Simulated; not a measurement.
# Pr2Na2As2, a composed functional: a self-consistent calculation at fixed positions

Program: an electronic-structure code (development build), plane waves with its own PAW datasets. The cell is a known structure type with other elements put in, at an estimated volume. It was generated, and needn't be a real material.

## Input

Lengths are in Å, energies in eV and positions fractional. Keys for the starting density, mixing and convergence are left out.

```yaml
crystal:
  lattice:
    - [4.793117, 0.0, 0.0]
    - [0.0, 4.793117, 0.0]
    - [0.0, 0.0, 7.870066]
  atoms:
    - { symbol: Pr, position: [0.0, 0.0, 0.0] }
    - { symbol: Pr, position: [0.5, 0.5, 0.0] }
    - { symbol: Na, position: [0.5, 0.0, 0.63839] }
    - { symbol: Na, position: [0.0, 0.5, 0.36161] }
    - { symbol: As, position: [0.5, 0.0, 0.22429] }
    - { symbol: As, position: [0.0, 0.5, 0.77571] }
kpoints:
  mp_grid: { grid: [4, 4, 3], shift: [0.5, 0.5, 0.5] }
magnetization:
  spin_polarized: false
scf:
  occupations: { method: gaussian, width: 0.0128 }
  lower_state_search: "off"
hamiltonian:
  pseudopotentials: { kind: paw }
  xc: { exchange: { rpbe: 0.39, slater: 0.61 }, correlation: lda }
basis:
  ecutwfc: 420
```

## Result

- Free energy: -26313.9234 eV per cell, -4385.6539 eV per atom (its zero depends on the PAW datasets)
- Energy extrapolated to zero smearing: -26313.9202 eV per cell
- Valence electrons: 74
- k-points at the start of the run: 6
- Spin: not polarised

Electrons near each atom are the smooth valence density's integral over a sphere (radii in Å: Pr 1.40, Na 1.40, As 1.40). The spheres may overlap, only waves up to 11 Å⁻¹ are summed, and the values aren't ionic charges.

| Atom | Electrons |
|---|---|
| Pr 1 | 10.54 |
| Pr 2 | 10.54 |
| Na 3 | 8.20 |
| Na 4 | 8.20 |
| As 5 | 14.11 |
| As 6 | 14.11 |

Long-wave Fourier components of the smooth valence density, as its integral over the cell times exp(-iG·r), in electrons:

| h k l | d, Å | Re | Im |
|---|---|---|---|
| 0 0 1 | 7.870 | 16.3 | 0.00 |
| 0 1 1 | 4.094 | 0.00 | -12.4 |
| 0 1 -1 | 4.094 | 0.00 | 12.4 |
| 1 0 1 | 4.094 | 0.00 | 12.4 |
| 1 0 -1 | 4.094 | 0.00 | -12.4 |
| 0 0 2 | 3.935 | -9.51 | 0.00 |
| 1 1 0 | 3.389 | -22.7 | 0.00 |
| 1 -1 0 | 3.389 | -22.7 | 0.00 |
| 1 1 1 | 3.113 | 17.1 | 0.00 |
| 1 1 -1 | 3.113 | 17.1 | 0.00 |
| 1 -1 1 | 3.113 | 17.1 | 0.00 |
| 1 -1 -1 | 3.113 | 17.1 | 0.00 |
| 0 1 2 | 3.041 | 0.00 | -19.6 |
| 0 1 -2 | 3.041 | 0.00 | 19.6 |

This state isn't known to be the ground state.
